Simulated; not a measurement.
# Fe6Zn8, r2SCAN: a self-consistent calculation at fixed positions

Program: an electronic-structure code (development build), plane waves with its own PAW datasets. The cell is a known structure type with other elements put in, at an estimated volume. It was generated, and needn't be a real material.

## Input

Lengths are in Å, energies in eV and positions fractional. Keys for the starting density, mixing and convergence are left out.

```yaml
crystal:
  lattice:
    - [0.0, 4.67200412, 4.67200412]
    - [4.67200412, 0.0, 4.67200412]
    - [4.67200412, 4.67200412, 0.0]
  atoms:
    - { symbol: Fe, position: [0.0, 0.0, 0.0] }
    - { symbol: Fe, position: [0.25, 0.25, 0.25] }
    - { symbol: Fe, position: [0.625, 0.625, 0.625] }
    - { symbol: Fe, position: [0.125, 0.625, 0.625] }
    - { symbol: Fe, position: [0.625, 0.625, 0.125] }
    - { symbol: Fe, position: [0.625, 0.125, 0.625] }
    - { symbol: Zn, position: [0.37986, 0.37986, 0.37986] }
    - { symbol: Zn, position: [0.38958, 0.87014, 0.87014] }
    - { symbol: Zn, position: [0.37986, 0.37986, 0.86042] }
    - { symbol: Zn, position: [0.87014, 0.38958, 0.87014] }
    - { symbol: Zn, position: [0.86042, 0.37986, 0.37986] }
    - { symbol: Zn, position: [0.87014, 0.87014, 0.87014] }
    - { symbol: Zn, position: [0.37986, 0.86042, 0.37986] }
    - { symbol: Zn, position: [0.87014, 0.87014, 0.38958] }
kpoints:
  mp_grid: { grid: [4, 4, 4], shift: [0.0, 0.0, 0.0] }
magnetization:
  spin_polarized: false
scf:
  occupations: { method: fermi_dirac }
  lower_state_search: "off"
hamiltonian:
  pseudopotentials: { kind: paw }
  xc: r2scan
basis:
  ecutwfc: 500
```

## Result

- Free energy: -53496.6903 eV per cell, -3821.1922 eV per atom (its zero depends on the PAW datasets)
- Energy extrapolated to zero smearing: -53496.1924 eV per cell
- Valence electrons: 192
- k-points at the start of the run: 8
- Spin: not polarised

Electrons near each atom are the smooth valence density's integral over a sphere (radii in Å: Fe 1.40, Zn 1.40). The spheres may overlap, only waves up to 11 Å⁻¹ are summed, and the values aren't ionic charges.

| Atom | Electrons |
|---|---|
| Fe 1 | 16.32 |
| Fe 2 | 16.32 |
| Fe 3 | 15.94 |
| Fe 4 | 15.94 |
| Fe 5 | 15.94 |
| Fe 6 | 15.94 |
| Zn 7 | 11.77 |
| Zn 8 | 11.77 |
| Zn 9 | 11.77 |
| Zn 10 | 11.77 |
| Zn 11 | 11.77 |
| Zn 12 | 11.77 |
| Zn 13 | 11.77 |
| Zn 14 | 11.77 |

Long-wave Fourier components of the smooth valence density, as its integral over the cell times exp(-iG·r), in electrons:

| h k l | d, Å | Re | Im |
|---|---|---|---|
| 0 0 1 | 5.395 | -8.65 | 8.65 |
| 0 1 0 | 5.395 | -8.65 | 8.65 |
| 1 0 0 | 5.395 | -8.65 | 8.65 |
| 1 1 1 | 5.395 | -8.65 | -8.65 |
| 0 1 -1 | 3.304 | 24.4 | 0.00 |
| 1 0 -1 | 3.304 | 24.4 | 0.00 |
| 1 1 2 | 3.304 | 24.4 | 0.00 |
| 1 2 1 | 3.304 | 24.4 | 0.00 |
| 1 -1 0 | 3.304 | 24.4 | 0.00 |
| 2 1 1 | 3.304 | 24.4 | 0.00 |
| 0 1 2 | 2.817 | 26.0 | 26.0 |
| 0 2 1 | 2.817 | 26.0 | 26.0 |
| 1 0 2 | 2.817 | 26.0 | 26.0 |
| 1 1 -1 | 2.817 | 26.0 | -26.0 |

This state isn't known to be the ground state.
